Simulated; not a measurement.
# CeFe3, PBEsol: a self-consistent calculation at fixed positions

Program: an electronic-structure code (development build), plane waves with its own PAW datasets. The cell is a known structure type with other elements put in, then strained and with its atoms displaced. It was generated, and needn't be a real material.

## Input

Lengths are in Å, energies in eV and positions fractional. Keys for the starting density, mixing and convergence are left out.

```yaml
crystal:
  lattice:
    - [3.927633, 0.003033, 0.001716]
    - [0.003033, 3.927393, -0.001637]
    - [0.001716, -0.001637, 3.922528]
  atoms:
    - { symbol: Ce, position: [0.044196, 0.00232, 0.032835] }
    - { symbol: Fe, position: [0.041303, 0.486882, 0.568741] }
    - { symbol: Fe, position: [0.482571, 0.976442, 0.521431] }
    - { symbol: Fe, position: [0.528857, 0.548319, 0.003332] }
kpoints:
  mp_grid: { grid: [5, 5, 5], shift: [0.5, 0.5, 0.5] }
magnetization:
  spin_polarized: false
scf:
  occupations: { method: fermi_dirac }
  lower_state_search: "off"
hamiltonian:
  pseudopotentials: { kind: paw }
  xc: pbesol
basis:
  ecutwfc: 420
```

## Result

- Free energy: -19829.4836 eV per cell, -4957.3709 eV per atom (its zero depends on the PAW datasets)
- Energy extrapolated to zero smearing: -19829.3321 eV per cell
- Valence electrons: 60
- k-points at the start of the run: 63
- Spin: not polarised

Electrons near each atom are the smooth valence density's integral over a sphere (radii in Å: Ce 1.40, Fe 1.40). The spheres may overlap, only waves up to 11 Å⁻¹ are summed, and the values aren't ionic charges.

| Atom | Electrons |
|---|---|
| Ce 1 | 9.83 |
| Fe 2 | 15.76 |
| Fe 3 | 15.80 |
| Fe 4 | 15.78 |

Long-wave Fourier components of the smooth valence density, as its integral over the cell times exp(-iG·r), in electrons:

| h k l | d, Å | Re | Im |
|---|---|---|---|
| 1 0 0 | 3.928 | -6.70 | -4.31 |
| 0 1 0 | 3.927 | -5.79 | 4.68 |
| 0 0 1 | 3.922 | -5.12 | 5.58 |
| 1 1 0 | 2.779 | -7.85 | -7.15 |
| 1 0 1 | 2.777 | -4.67 | 7.06 |
| 0 1 -1 | 2.776 | -7.58 | 6.17 |
| 1 -1 0 | 2.775 | -6.55 | 4.39 |
| 1 0 -1 | 2.774 | -7.00 | 2.23 |
| 0 1 1 | 2.774 | -7.15 | -1.28 |
| 1 1 1 | 2.268 | 27.2 | -9.88 |
| 1 1 -1 | 2.268 | 28.4 | 1.56 |
| 1 -1 1 | 2.267 | 27.3 | -8.25 |
| 1 -1 -1 | 2.264 | 30.2 | 2.97 |
| 2 0 0 | 1.964 | 23.9 | -5.93 |

This state isn't known to be the ground state.
